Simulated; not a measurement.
# Nd2Eu, PBE: a self-consistent calculation at fixed positions

Program: an electronic-structure code (development build), plane waves with its own PAW datasets. The cell is a known structure type with other elements put in, at an estimated volume. It was generated, and needn't be a real material.

## Input

Lengths are in Å, energies in eV and positions fractional. Keys for the starting density, mixing and convergence are left out.

```yaml
crystal:
  lattice:
    - [0.0, 4.777277, 0.0]
    - [4.777277, 0.0, 0.0]
    - [2.388639, 2.388639, -5.565682]
  atoms:
    - { symbol: Nd, position: [0.75, 0.25, 0.5] }
    - { symbol: Nd, position: [0.25, 0.75, 0.5] }
    - { symbol: Eu, position: [0.0, 0.0, 0.0] }
kpoints:
  mp_grid: { grid: [4, 4, 3], shift: [0.5, 0.5, 0.0] }
magnetization:
  spin_polarized: false
scf:
  occupations: { method: fermi_dirac, width: 0.06 }
  lower_state_search: "off"
hamiltonian:
  pseudopotentials: { kind: paw }
  xc: pbe
basis:
  ecutwfc: 420
```

## Result

- Free energy: -23416.0099 eV per cell, -7805.3366 eV per atom (its zero depends on the PAW datasets)
- Energy extrapolated to zero smearing: -23415.5938 eV per cell
- Valence electrons: 45
- k-points at the start of the run: 16
- Spin: not polarised

Electrons near each atom are the smooth valence density's integral over a sphere (radii in Å: Nd 1.40, Eu 1.40). The spheres may overlap, only waves up to 11 Å⁻¹ are summed, and the values aren't ionic charges.

| Atom | Electrons |
|---|---|
| Nd 1 | 11.59 |
| Nd 2 | 11.59 |
| Eu 3 | 14.72 |

Long-wave Fourier components of the smooth valence density, as its integral over the cell times exp(-iG·r), in electrons:

| h k l | d, Å | Re | Im |
|---|---|---|---|
| 0 0 1 | 5.566 | -7.83 | 0.00 |
| 0 1 0 | 4.390 | 12.4 | 0.00 |
| 0 1 1 | 4.390 | 12.4 | 0.00 |
| 1 0 0 | 4.390 | 12.4 | 0.00 |
| 1 0 1 | 4.390 | 12.4 | 0.00 |
| 1 1 1 | 3.378 | -4.05 | 0.00 |
| 1 -1 0 | 3.378 | -4.05 | 0.00 |
| 1 0 -1 | 2.930 | 9.23 | 0.00 |
| 0 1 2 | 2.930 | 9.22 | 0.00 |
| 0 1 -1 | 2.930 | 9.23 | 0.00 |
| 1 0 2 | 2.930 | 9.22 | 0.00 |
| 1 1 2 | 2.888 | 21.8 | 0.00 |
| 1 1 0 | 2.888 | 21.8 | 0.00 |
| 1 -1 -1 | 2.888 | 21.8 | 0.00 |

This state isn't known to be the ground state.
